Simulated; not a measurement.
# RePd, r2SCAN: a self-consistent calculation at fixed positions

Program: an electronic-structure code (development build), plane waves with its own PAW datasets. The cell is a known structure type with other elements put in, at an estimated volume. It was generated, and needn't be a real material.

## Input

Lengths are in Å, energies in eV and positions fractional. Keys for the starting density, mixing and convergence are left out.

```yaml
crystal:
  lattice:
    - [0.0, 2.28479639, 2.28479639]
    - [2.28479639, 0.0, 2.28479639]
    - [2.28479639, 2.28479639, 0.0]
  atoms:
    - { symbol: Re, position: [0.0, 0.0, 0.0] }
    - { symbol: Pd, position: [0.5, 0.5, 0.5] }
kpoints:
  mp_grid: { grid: [7, 7, 7], shift: [0.0, 0.0, 0.0] }
magnetization:
  spin_polarized: false
scf:
  occupations: { method: fermi_dirac }
  lower_state_search: "off"
hamiltonian:
  pseudopotentials: { kind: paw }
  xc: r2scan
basis:
  ecutwfc: 500
```

## Result

- Free energy: -17859.2689 eV per cell, -8929.6345 eV per atom (its zero depends on the PAW datasets)
- Energy extrapolated to zero smearing: -17859.2294 eV per cell
- Valence electrons: 33
- k-points at the start of the run: 20
- Spin: not polarised

Electrons near each atom are the smooth valence density's integral over a sphere (radii in Å: Re 1.40, Pd 1.40). The spheres may overlap, only waves up to 11 Å⁻¹ are summed, and the values aren't ionic charges.

| Atom | Electrons |
|---|---|
| Re 1 | 14.91 |
| Pd 2 | 19.10 |

Long-wave Fourier components of the smooth valence density, as its integral over the cell times exp(-iG·r), in electrons:

| h k l | d, Å | Re | Im |
|---|---|---|---|
| 0 0 1 | 2.638 | -3.24 | 0.00 |
| 0 1 0 | 2.638 | -3.24 | 0.00 |
| 1 0 0 | 2.638 | -3.24 | 0.00 |
| 1 1 1 | 2.638 | -3.24 | 0.00 |
| 0 1 1 | 2.285 | 14.6 | 0.00 |
| 1 0 1 | 2.285 | 14.6 | 0.00 |
| 1 1 0 | 2.285 | 14.6 | 0.00 |
| 1 2 1 | 1.616 | 7.82 | 0.00 |
| 2 1 1 | 1.616 | 7.82 | 0.00 |
| 0 1 -1 | 1.616 | 7.82 | 0.00 |
| 1 0 -1 | 1.616 | 7.82 | 0.00 |
| 1 1 2 | 1.616 | 7.82 | 0.00 |
| 1 -1 0 | 1.616 | 7.82 | 0.00 |
| 0 1 2 | 1.378 | -1.60 | 0.00 |

This state isn't known to be the ground state.
